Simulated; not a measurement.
# CuCl2Ca2O2, r2SCAN: a self-consistent calculation at fixed positions

Program: an electronic-structure code (development build), plane waves with its own PAW datasets. The cell matches entry 1550295 of the Crystallography Open Database, at 0.988 times its volume per atom.

## Input

Lengths are in Å, energies in eV and positions fractional. Keys for the starting density, mixing and convergence are left out.

```yaml
crystal:
  lattice:
    - [-1.92647195, 1.92647195, 7.48679396]
    - [1.92647195, -1.92647195, 7.48679396]
    - [1.92647195, 1.92647195, -7.48679396]
  atoms:
    - { symbol: Cu, position: [0.5, 0.5, 0.0] }
    - { symbol: Cl, position: [0.31738, 0.31738, 0.0] }
    - { symbol: Cl, position: [0.68262, 0.68262, 0.0] }
    - { symbol: Ca, position: [0.10434, 0.10434, 0.0] }
    - { symbol: Ca, position: [0.89566, 0.89566, 0.0] }
    - { symbol: O, position: [0.5, 0.0, 0.5] }
    - { symbol: O, position: [0.0, 0.5, 0.5] }
kpoints:
  mp_grid: { grid: [5, 5, 7], shift: [0.0, 0.0, 0.5] }
magnetization:
  spin_polarized: true
scf:
  occupations: { method: fermi_dirac, width: 0.0518 }
hamiltonian:
  pseudopotentials: { kind: paw }
  xc: r2scan
basis:
  ecutwfc: 500
```

## Result

- Free energy: -13589.8693 eV per cell, -1941.4099 eV per atom (its zero depends on the PAW datasets)
- Energy extrapolated to zero smearing: -13589.8655 eV per cell
- Valence electrons: 65
- k-points at the start of the run: 54
- Spin: collinear, with every site's spin moment under 0.01 μB

Electrons near each atom are the smooth valence density's integral over a sphere (radii in Å: Cu 1.40, Cl 1.28, Ca 1.40, O 0.95). The spheres may overlap, only waves up to 11 Å⁻¹ are summed, and the values aren't ionic charges.

| Atom | Electrons |
|---|---|
| Cu 1 | 19.30 |
| Cl 2 | 6.28 |
| Cl 3 | 6.28 |
| Ca 4 | 8.44 |
| Ca 5 | 8.44 |
| O 6 | 5.73 |
| O 7 | 5.73 |

Long-wave Fourier components of the smooth valence density, as its integral over the cell times exp(-iG·r), in electrons:

| h k l | d, Å | Re | Im |
|---|---|---|---|
| 1 1 -1 | 7.487 | 25.8 | 0.00 |
| 2 2 -2 | 3.743 | 13.5 | 0.00 |
| 1 0 0 | 3.731 | -9.06 | 0.00 |
| 0 1 0 | 3.731 | -9.06 | 0.00 |
| 0 1 -1 | 3.731 | -9.06 | 0.00 |
| 1 0 -1 | 3.731 | -9.06 | 0.00 |
| 1 2 -1 | 3.050 | -11.9 | 0.00 |
| 1 2 -2 | 3.050 | -11.9 | 0.00 |
| 2 1 -1 | 3.050 | -11.9 | 0.00 |
| 2 1 -2 | 3.050 | -11.9 | 0.00 |
| 0 0 1 | 2.724 | 21.7 | 0.00 |
| 1 -1 0 | 2.724 | 21.7 | 0.00 |
| 0 2 -1 | 2.560 | 4.29 | 0.00 |
| 1 1 0 | 2.560 | 4.29 | 0.00 |

This state isn't known to be the ground state.
